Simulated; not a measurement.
# K2Sn2As2, a composed functional: a self-consistent calculation at fixed positions

Program: an electronic-structure code (development build), plane waves with its own PAW datasets. The cell matches entry 1008518 of the Crystallography Open Database, at 0.981 times its volume per atom.

## Input

Lengths are in Å, energies in eV and positions fractional. Keys for the starting density, mixing and convergence are left out.

```yaml
crystal:
  lattice:
    - [4.075667, 0.0, 0.0]
    - [-2.037833, 3.529635, 0.0]
    - [0.0, 0.0, 12.733726]
  atoms:
    - { symbol: K, position: [0.3333, 0.6667, 0.0] }
    - { symbol: K, position: [0.6666, 0.3333, 0.5] }
    - { symbol: Sn, position: [0.0, 0.0, 0.2823] }
    - { symbol: Sn, position: [0.0, 0.0, 0.7823] }
    - { symbol: As, position: [0.3333, 0.6667, 0.6795] }
    - { symbol: As, position: [0.6666, 0.3333, 0.1795] }
kpoints:
  mp_grid: { grid: [5, 5, 2], shift: [0.0, 0.0, 0.0] }
magnetization:
  spin_polarized: false
scf:
  occupations: { method: fermi_dirac }
  lower_state_search: "off"
hamiltonian:
  pseudopotentials: { kind: paw }
  xc: { exchange: { pbe: 0.26, rpbe: 0.74 }, correlation: pbesol }
basis:
  ecutwfc: 420
```

## Result

- Free energy: -24904.1352 eV per cell, -4150.6892 eV per atom (its zero depends on the PAW datasets)
- Energy extrapolated to zero smearing: -24904.1337 eV per cell
- Valence electrons: 76
- k-points at the start of the run: 18
- Spin: not polarised

Electrons near each atom are the smooth valence density's integral over a sphere (radii in Å: K 1.40, Sn 1.40, As 1.40). The spheres may overlap, only waves up to 11 Å⁻¹ are summed, and the values aren't ionic charges.

| Atom | Electrons |
|---|---|
| K 1 | 7.86 |
| K 2 | 7.86 |
| Sn 3 | 12.26 |
| Sn 4 | 12.26 |
| As 5 | 14.12 |
| As 6 | 14.12 |

Long-wave Fourier components of the smooth valence density, as its integral over the cell times exp(-iG·r), in electrons:

| h k l | d, Å | Re | Im |
|---|---|---|---|
| 0 0 2 | 6.367 | -24.3 | -11.5 |
| 0 1 0 | 3.530 | 1.71 | 0.00 |
| 1 -1 0 | 3.530 | 1.70 | -0.01 |
| 1 0 0 | 3.530 | 1.70 | -0.01 |
| 0 1 1 | 3.401 | -17.2 | 1.56 |
| 0 1 -1 | 3.401 | 17.2 | 1.56 |
| 1 0 1 | 3.401 | 17.2 | -1.55 |
| 1 0 -1 | 3.401 | -17.2 | -1.56 |
| 1 -1 1 | 3.401 | -17.2 | 1.55 |
| 1 -1 -1 | 3.401 | 17.2 | 1.56 |
| 0 0 4 | 3.183 | 17.8 | 8.00 |
| 0 1 2 | 3.087 | -14.0 | 14.8 |
| 0 1 -2 | 3.087 | -14.0 | -14.8 |
| 1 0 2 | 3.087 | -14.0 | 14.8 |

This state isn't known to be the ground state.
